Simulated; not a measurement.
# La2Pd2K2O6, PBEsol +U: a self-consistent calculation at fixed positions

Program: an electronic-structure code (development build), plane waves with its own PAW datasets. The cell is a slab in vacuum. It was generated, and needn't be a real material.

## Input

Lengths are in Å, energies in eV and positions fractional. Keys for the starting density, mixing and convergence are left out.

```yaml
crystal:
  lattice:
    - [4.125643, 0.0, 0.0]
    - [0.004826, 7.583116, 0.0]
    - [0.0, 0.0, 21.16154655]
  atoms:
    - { symbol: La, position: [0.731065, 0.117153, 0.5848809] }
    - { symbol: La, position: [0.757409, 0.126386, 0.40793358] }
    - { symbol: Pd, position: [0.234068, 0.354236, 0.50316014] }
    - { symbol: Pd, position: [0.173641, 0.90104, 0.48645287] }
    - { symbol: K, position: [0.73816, 0.620345, 0.4119697] }
    - { symbol: K, position: [0.710352, 0.63984, 0.58922692] }
    - { symbol: O, position: [0.226111, 0.902761, 0.40167197] }
    - { symbol: O, position: [0.213026, 0.379339, 0.59832804] }
    - { symbol: O, position: [0.690909, 0.936282, 0.49813152] }
    - { symbol: O, position: [0.701558, 0.340963, 0.50343781] }
    - { symbol: O, position: [0.242899, 0.946927, 0.5939283] }
    - { symbol: O, position: [0.252941, 0.335187, 0.41236141] }
kpoints:
  mp_grid: { grid: [4, 3, 1], shift: [0.5, 0.5, 0.0] }
magnetization:
  spin_polarized: false
scf:
  occupations: { method: gaussian, width: 0.1258 }
  lower_state_search: "off"
hamiltonian:
  pseudopotentials: { kind: paw }
  xc: pbesol
  hubbard:
    projectors: all-electron-ortho-atomic
    sites: [{ species: Pd, l: d, u_eff: 1.14 }]
efield:
  axis: 3
  dipole_correction: true
basis:
  ecutwfc: 420
```

## Result

- Free energy: -32536.5515 eV per cell, -2711.3793 eV per atom (its zero depends on the PAW datasets)
- Energy extrapolated to zero smearing: -32536.5475 eV per cell
- Valence electrons: 112
- k-points at the start of the run: 6
- Spin: not polarised

Electrons near each atom are the smooth valence density's integral over a sphere (radii in Å: La 1.40, Pd 1.40, K 1.40, O 0.95). The spheres may overlap, only waves up to 11 Å⁻¹ are summed, and the values aren't ionic charges.

| Atom | Electrons |
|---|---|
| La 1 | 8.26 |
| La 2 | 8.20 |
| Pd 3 | 17.75 |
| Pd 4 | 17.74 |
| K 5 | 7.84 |
| K 6 | 7.83 |
| O 7 | 5.66 |
| O 8 | 5.51 |
| O 9 | 5.66 |
| O 10 | 5.65 |
| O 11 | 5.54 |
| O 12 | 5.60 |

Eigenvalues of the Hubbard occupation matrices (for one spin):

- Pd 3 4d: 0.52 0.92 0.98 0.98 0.98
- Pd 4 4d: 0.54 0.93 0.96 0.98 0.99

Long-wave Fourier components of the smooth valence density, as its integral over the cell times exp(-iG·r), in electrons:

| h k l | d, Å | Re | Im |
|---|---|---|---|
| 0 0 1 | 21.162 | -101 | -1.19 |
| 0 0 2 | 10.581 | 71.4 | 2.20 |
| 0 1 0 | 7.583 | 10.7 | -10.9 |
| 0 1 1 | 7.139 | -8.61 | 8.28 |
| 0 1 -1 | 7.139 | -10.7 | 11.9 |
| 0 0 3 | 7.054 | -35.8 | -2.96 |
| 0 1 2 | 6.164 | 5.00 | -5.13 |
| 0 1 -2 | 6.164 | 8.87 | -11.1 |
| 0 0 4 | 5.290 | 6.65 | 3.55 |
| 0 1 3 | 5.165 | -1.23 | 2.56 |
| 0 1 -3 | 5.165 | -6.58 | 9.20 |
| 0 1 4 | 4.339 | -1.48 | -1.15 |
| 0 1 -4 | 4.339 | 5.07 | -7.40 |
| 0 0 5 | 4.232 | 7.58 | -4.03 |

This state isn't known to be the ground state.
